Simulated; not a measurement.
# Re4IAuLa4, r2SCAN: a self-consistent calculation at fixed positions

Program: an electronic-structure code (development build), plane waves with its own PAW datasets. The cell is a crystal's, with a point defect. It was generated, and needn't be a real material.

## Input

Lengths are in Å, energies in eV and positions fractional. Keys for the starting density, mixing and convergence are left out.

```yaml
crystal:
  lattice:
    - [4.254367, -0.051458, -0.025932]
    - [-2.171747, 3.783201, -0.015065]
    - [-0.104427, -0.130344, 17.403738]
  atoms:
    - { symbol: Re, position: [0.689885, 0.354347, 0.017088] }
    - { symbol: Re, position: [0.374018, 0.651775, 0.501079] }
    - { symbol: Re, position: [0.659999, 0.328044, 0.494237] }
    - { symbol: Re, position: [0.333451, 0.653669, 0.006019] }
    - { symbol: I, position: [0.369751, 0.68018, 0.257536] }
    - { symbol: Au, position: [0.593871, 0.272683, 0.753137] }
    - { symbol: La, position: [0.976484, 0.028022, 0.118684] }
    - { symbol: La, position: [0.981858, 0.93821, 0.618001] }
    - { symbol: La, position: [0.978687, 0.039727, 0.367949] }
    - { symbol: La, position: [0.969577, 0.969554, 0.873573] }
kpoints:
  mp_grid: { grid: [5, 5, 1], shift: [0.5, 0.0, 0.0] }
magnetization:
  spin_polarized: false
scf:
  occupations: { method: gaussian, width: 0.1465 }
  lower_state_search: "off"
hamiltonian:
  pseudopotentials: { kind: paw }
  xc: r2scan
basis:
  ecutwfc: 500
```

## Result

- Free energy: -89275.4252 eV per cell, -8927.5425 eV per atom (its zero depends on the PAW datasets)
- Energy extrapolated to zero smearing: -89275.3865 eV per cell
- Valence electrons: 140
- k-points at the start of the run: 13
- Spin: not polarised

Electrons near each atom are the smooth valence density's integral over a sphere (radii in Å: Re 1.40, I 1.40, Au 1.40, La 1.40). The spheres may overlap, only waves up to 11 Å⁻¹ are summed, and the values aren't ionic charges.

| Atom | Electrons |
|---|---|
| Re 1 | 13.97 |
| Re 2 | 13.98 |
| Re 3 | 13.95 |
| Re 4 | 13.94 |
| I 5 | 15.26 |
| Au 6 | 17.83 |
| La 7 | 8.33 |
| La 8 | 8.19 |
| La 9 | 8.26 |
| La 10 | 8.10 |

Long-wave Fourier components of the smooth valence density, as its integral over the cell times exp(-iG·r), in electrons:

| h k l | d, Å | Re | Im |
|---|---|---|---|
| 0 0 1 | 17.401 | -0.27 | -0.79 |
| 0 0 2 | 8.701 | 22.4 | -1.01 |
| 0 0 3 | 5.800 | 0.89 | -8.33 |
| 0 0 4 | 4.350 | 45.3 | -12.3 |
| 0 1 0 | 3.756 | -8.51 | -2.48 |
| 1 -1 0 | 3.740 | -5.62 | 2.60 |
| 0 1 -1 | 3.683 | -20.3 | -4.09 |
| 1 0 0 | 3.664 | -19.4 | 4.09 |
| 0 1 1 | 3.660 | 18.9 | 3.29 |
| 1 -1 -1 | 3.659 | -28.1 | 0.11 |
| 1 -1 1 | 3.654 | 23.5 | -1.02 |
| 1 0 -1 | 3.598 | 18.9 | 2.99 |
| 1 0 1 | 3.572 | -11.0 | -2.61 |
| 0 0 5 | 3.480 | -3.35 | -5.05 |

This state isn't known to be the ground state.
